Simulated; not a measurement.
# NiLu4, PBE: a self-consistent calculation at fixed positions

Program: an electronic-structure code (development build), plane waves with its own PAW datasets. The system is an isolated atom, molecule or cluster in a periodic box.

## Input

Lengths are in Å, energies in eV and positions fractional. Keys for the starting density, mixing and convergence are left out.

```yaml
crystal:
  lattice:
    - [12.506445, 0.0, 0.0]
    - [0.0, 12.506445, 0.0]
    - [0.0, 0.0, 12.506445]
  atoms:
    - { symbol: Ni, position: [0.5, 0.5, 0.5], spin: 2 }
    - { symbol: Lu, position: [0.345226667, 0.341072664, 0.510569901] }
    - { symbol: Lu, position: [0.654773333, 0.341072664, 0.510569901] }
    - { symbol: Lu, position: [0.654773333, 0.56251876, 0.353694324] }
    - { symbol: Lu, position: [0.345226667, 0.61096774, 0.623797111] }
kpoints:
  mp_grid: { grid: [1, 1, 1], shift: [0.0, 0.0, 0.0] }
magnetization:
  spin_polarized: true
scf:
  occupations: { method: gaussian, width: 0.0172 }
hamiltonian:
  pseudopotentials: { kind: paw }
  xc: pbe
basis:
  ecutwfc: 420
```

## Result

- Free energy: -64758.2925 eV per cell, -12951.6585 eV per atom (its zero depends on the PAW datasets)
- Energy extrapolated to zero smearing: -64758.2925 eV per cell
- Valence electrons: 118
- k-points at the start of the run: 1
- Spin: collinear
- Total spin moment of the cell: about 2.0 μB

Electrons near each atom are the smooth valence density's integral over a sphere (radii in Å: Ni 1.38, Lu 1.40). The spheres may overlap, only waves up to 11 Å⁻¹ are summed, and the values aren't ionic charges. The spin moments are the program's own, from other spheres that don't overlap.

| Atom | Electrons | Spin moment, μB |
|---|---|---|
| Ni 1 | 17.39 | -0.04 |
| Lu 2 | 22.64 | 0.14 |
| Lu 3 | 22.67 | 0.17 |
| Lu 4 | 22.66 | 0.19 |
| Lu 5 | 22.62 | 0.18 |

Long-wave Fourier components of the smooth valence density, as its integral over the cell times exp(-iG·r), in electrons:

| h k l | d, Å | Re | Im |
|---|---|---|---|
| 0 0 1 | 12.506 | -98.1 | 0.93 |
| 0 1 0 | 12.506 | -85.1 | -16.0 |
| 1 0 0 | 12.506 | -72.5 | 0.04 |
| 0 1 1 | 8.843 | 68.3 | 26.1 |
| 0 1 -1 | 8.843 | 70.0 | 20.3 |
| 1 0 1 | 8.843 | 90.5 | 1.50 |
| 1 0 -1 | 8.843 | 32.5 | 2.52 |
| 1 1 0 | 8.843 | 59.4 | 5.70 |
| 1 -1 0 | 8.843 | 49.3 | -11.8 |
| 1 1 1 | 7.221 | -73.4 | -0.01 |
| 1 1 -1 | 7.221 | -26.2 | -24.9 |
| 1 -1 1 | 7.221 | -65.8 | -2.63 |
| 1 -1 -1 | 7.221 | -16.8 | 28.7 |
| 0 0 2 | 6.253 | 55.6 | -6.63 |

This state isn't known to be the ground state.
